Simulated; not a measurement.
# Ag2Cd4Ga2S8, PBE: a self-consistent calculation at fixed positions

Program: an electronic-structure code (development build), plane waves with its own PAW datasets. The cell is strained, with displaced atoms. It was generated, and needn't be a real material. It carries a charge of -2 e.

## Input

Lengths are in Å, energies in eV and positions fractional. Keys for the starting density, mixing and convergence are left out.

```yaml
crystal:
  lattice:
    - [8.002344, 0.14948, -0.280048]
    - [0.127441, 7.000232, -0.001524]
    - [-0.227128, -0.00145, 6.645539]
  atoms:
    - { symbol: Ag, position: [0.973967, 0.33433, 0.497502] }
    - { symbol: Ag, position: [0.473417, 0.663273, 0.00754] }
    - { symbol: Cd, position: [0.286515, 0.821078, 0.4836] }
    - { symbol: Cd, position: [0.241873, 0.161912, 0.038665] }
    - { symbol: Cd, position: [0.738658, 0.829567, 0.495418] }
    - { symbol: Cd, position: [0.794423, 0.148665, 0.996232] }
    - { symbol: Ga, position: [0.501193, 0.369379, 0.528802] }
    - { symbol: Ga, position: [0.979436, 0.659226, 0.044839] }
    - { symbol: S, position: [0.276948, 0.209107, 0.392192] }
    - { symbol: S, position: [0.195677, 0.823645, 0.845902] }
    - { symbol: S, position: [0.724317, 0.192553, 0.409289] }
    - { symbol: S, position: [0.741696, 0.815744, 0.88975] }
    - { symbol: S, position: [0.98641, 0.687169, 0.356274] }
    - { symbol: S, position: [0.48131, 0.326528, 0.869707] }
    - { symbol: S, position: [0.513235, 0.652886, 0.38187] }
    - { symbol: S, position: [0.990373, 0.347176, 0.91288] }
kpoints:
  mp_grid: { grid: [3, 3, 3], shift: [0.0, 0.0, 0.0] }
magnetization:
  spin_polarized: false
scf:
  occupations: { method: fermi_dirac }
  lower_state_search: "off"
hamiltonian:
  pseudopotentials: { kind: paw }
  xc: pbe
total_charge: -2
basis:
  ecutwfc: 420
```

## Result

- Free energy: -62969.5817 eV per cell, -3935.5989 eV per atom (its zero depends on the PAW datasets)
- Energy extrapolated to zero smearing: -62969.4903 eV per cell
- Valence electrons: 194
- k-points at the start of the run: 14
- Spin: not polarised

Electrons near each atom are the smooth valence density's integral over a sphere (radii in Å: Ag 1.40, Cd 1.40, Ga 1.40, S 1.32). The spheres may overlap, only waves up to 11 Å⁻¹ are summed, and the values aren't ionic charges.

| Atom | Electrons |
|---|---|
| Ag 1 | 18.14 |
| Ag 2 | 18.11 |
| Cd 3 | 18.90 |
| Cd 4 | 18.87 |
| Cd 5 | 18.95 |
| Cd 6 | 18.90 |
| Ga 7 | 12.43 |
| Ga 8 | 12.42 |
| S 9 | 5.45 |
| S 10 | 5.31 |
| S 11 | 5.48 |
| S 12 | 5.43 |
| S 13 | 5.59 |
| S 14 | 5.40 |
| S 15 | 5.71 |
| S 16 | 5.57 |

Long-wave Fourier components of the smooth valence density, as the integral over the cell of the density times exp(-iG·r), in electrons:

| h k l | d, Å | Re | Im |
|---|---|---|---|
| 1 0 0 | 7.984 | 0.22 | 2.18 |
| 0 1 0 | 6.997 | 2.05 | 3.15 |
| 0 0 1 | 6.633 | -1.18 | -8.05 |
| 1 1 0 | 5.361 | 4.20 | -15.0 |
| 1 0 -1 | 5.285 | 7.63 | -0.92 |
| 1 -1 0 | 5.168 | 2.45 | 17.0 |
| 1 0 1 | 4.937 | -1.09 | -8.20 |
| 0 1 1 | 4.817 | 7.24 | -12.2 |
| 0 1 -1 | 4.810 | 1.48 | -11.1 |
| 1 1 -1 | 4.265 | 7.86 | -4.67 |
| 1 -1 -1 | 4.171 | 12.1 | 2.33 |
| 1 1 1 | 4.080 | 1.38 | 9.34 |
| 2 0 0 | 3.992 | -8.97 | 22.2 |
| 1 -1 1 | 3.989 | 7.61 | 1.23 |

This state isn't known to be the ground state.
